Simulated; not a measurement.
# HfNiSn, PBE +U with spin-orbit coupling: a self-consistent calculation at fixed positions

Program: an electronic-structure code (development build), plane waves with its own PAW datasets. The cell matches entry 1538590 of the Crystallography Open Database, at 1.012 times its volume per atom.

## Input

Lengths are in Å, energies in eV and positions fractional. Keys for the starting density, mixing and convergence are left out.

```yaml
crystal:
  lattice:
    - [0.0, 3.05401, 3.05401]
    - [3.05401, 0.0, 3.05401]
    - [3.05401, 3.05401, 0.0]
  atoms:
    - { symbol: Hf, position: [0.0, 0.0, 0.0] }
    - { symbol: Ni, position: [0.5, 0.5, 0.5] }
    - { symbol: Sn, position: [0.25, 0.25, 0.25] }
kpoints:
  mp_grid: { grid: [5, 5, 5], shift: [0.0, 0.0, 0.0] }
magnetization:
  noncollinear: true
  spin_orbit: true
scf:
  occupations: { method: fermi_dirac }
hamiltonian:
  pseudopotentials: { kind: paw_fr }
  xc: pbe
  hubbard:
    projectors: all-electron-ortho-atomic
    sites: [{ species: Hf, l: d, u_eff: 1.52 }]
basis:
  ecutwfc: 420
```

## Result

- Free energy: -27603.9368 eV per cell, -9201.3123 eV per atom (its zero depends on the PAW datasets)
- Energy extrapolated to zero smearing: -27603.9211 eV per cell
- Valence electrons: 58
- k-points at the start of the run: 10
- Spin: spinor wavefunctions, with every site's spin moment under 0.01 μB

Electrons near each atom are the smooth valence density's integral over a sphere (radii in Å: Hf 1.40, Ni 1.38, Sn 1.40). The spheres may overlap, only waves up to 11 Å⁻¹ are summed, and the values aren't ionic charges.

| Atom | Electrons |
|---|---|
| Hf 1 | 24.06 |
| Ni 2 | 17.61 |
| Sn 3 | 12.95 |

Eigenvalues of the Hubbard occupation matrices (spin and orbital together):

- Hf 1 5d: 0.29 0.29 0.30 0.30 0.30 0.30 0.37 0.37 0.37 0.37

Long-wave Fourier components of the smooth valence density, as its integral over the cell times exp(-iG·r), in electrons:

| h k l | d, Å | Re | Im |
|---|---|---|---|
| 0 0 1 | 3.526 | 4.42 | -9.28 |
| 0 1 0 | 3.526 | 4.42 | -9.28 |
| 1 0 0 | 3.526 | 4.42 | -9.28 |
| 1 1 1 | 3.526 | 4.42 | 9.28 |
| 0 1 1 | 3.054 | 22.9 | 0.00 |
| 1 0 1 | 3.054 | 22.9 | 0.00 |
| 1 1 0 | 3.054 | 22.9 | 0.00 |
| 0 1 -1 | 2.159 | 30.1 | 0.00 |
| 1 0 -1 | 2.159 | 30.1 | 0.00 |
| 1 1 2 | 2.159 | 30.1 | 0.00 |
| 1 -1 0 | 2.159 | 30.1 | 0.00 |
| 1 2 1 | 2.159 | 30.1 | 0.00 |
| 2 1 1 | 2.159 | 30.1 | 0.00 |
| 1 1 -1 | 1.842 | 1.26 | -4.54 |

This state isn't known to be the ground state.
